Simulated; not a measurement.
# B2Be4O6F2, PBE: a self-consistent calculation at fixed positions

Program: an electronic-structure code (development build), plane waves with its own PAW datasets. The cell is strained, with displaced atoms. It was generated, and needn't be a real material.

## Input

Lengths are in Å, energies in eV and positions fractional. Keys for the starting density, mixing and convergence are left out.

```yaml
crystal:
  lattice:
    - [4.491915, -0.01732, 0.058647]
    - [-2.260957, 3.854637, 0.008861]
    - [-2.141143, 1.373213, 8.189068]
  atoms:
    - { symbol: B, position: [0.754947, 0.263165, 0.238323] }
    - { symbol: B, position: [0.25172, 0.738007, 0.749603] }
    - { symbol: Be, position: [0.447397, 0.55797, 0.312769] }
    - { symbol: Be, position: [0.064038, 0.944252, 0.19056] }
    - { symbol: Be, position: [0.558515, 0.440398, 0.687801] }
    - { symbol: Be, position: [0.940993, 0.069761, 0.814662] }
    - { symbol: O, position: [0.032754, 0.240658, 0.257904] }
    - { symbol: O, position: [0.741151, 0.542392, 0.253896] }
    - { symbol: O, position: [0.429535, 0.951608, 0.257331] }
    - { symbol: O, position: [0.940514, 0.74548, 0.760621] }
    - { symbol: O, position: [0.248482, 0.421216, 0.75077] }
    - { symbol: O, position: [0.542699, 0.043488, 0.753748] }
    - { symbol: F, position: [0.505353, 0.507404, 0.505077] }
    - { symbol: F, position: [0.016531, 0.016217, 0.001344] }
kpoints:
  mp_grid: { grid: [5, 5, 3], shift: [0.5, 0.5, 0.0] }
magnetization:
  spin_polarized: false
scf:
  occupations: { method: fermi_dirac }
  lower_state_search: "off"
hamiltonian:
  pseudopotentials: { kind: paw }
  xc: pbe
basis:
  ecutwfc: 420
```

## Result

- Free energy: -5721.9705 eV per cell, -408.7122 eV per atom (its zero depends on the PAW datasets)
- Energy extrapolated to zero smearing: -5721.9705 eV per cell
- Valence electrons: 64
- k-points at the start of the run: 38
- Spin: not polarised

Electrons near each atom are the smooth valence density's integral over a sphere (radii in Å: B 1.15, Be 1.31, O 0.95, F 0.96). The spheres may overlap, only waves up to 11 Å⁻¹ are summed, and the values aren't ionic charges.

| Atom | Electrons |
|---|---|
| B 1 | 5.90 |
| B 2 | 5.17 |
| Be 3 | 4.37 |
| Be 4 | 4.73 |
| Be 5 | 5.11 |
| Be 6 | 5.07 |
| O 7 | 6.07 |
| O 8 | 6.06 |
| O 9 | 5.96 |
| O 10 | 5.94 |
| O 11 | 6.03 |
| O 12 | 6.01 |
| F 13 | 6.84 |
| F 14 | 6.84 |

Long-wave Fourier components of the smooth valence density, as the integral over the cell of the density times exp(-iG·r), in electrons:

| h k l | d, Å | Re | Im |
|---|---|---|---|
| 0 0 1 | 8.202 | 0.02 | 0.16 |
| 0 0 2 | 4.101 | -24.8 | 1.56 |
| 1 0 0 | 3.837 | -0.04 | -0.44 |
| 1 -1 -1 | 3.836 | 0.62 | -1.74 |
| 0 1 0 | 3.788 | 0.29 | -1.32 |
| 1 -1 0 | 3.724 | 8.14 | -0.83 |
| 0 1 1 | 3.692 | 7.55 | -0.82 |
| 1 0 -1 | 3.652 | 7.46 | -0.08 |
| 1 0 1 | 3.322 | 17.9 | -1.08 |
| 1 -1 -2 | 3.270 | 16.4 | 1.43 |
| 0 1 -1 | 3.232 | 17.1 | -0.29 |
| 1 -1 1 | 3.072 | -0.47 | 0.73 |
| 0 1 2 | 3.060 | -0.67 | 1.22 |
| 1 0 -2 | 2.992 | 0.09 | -1.05 |

This state isn't known to be the ground state.
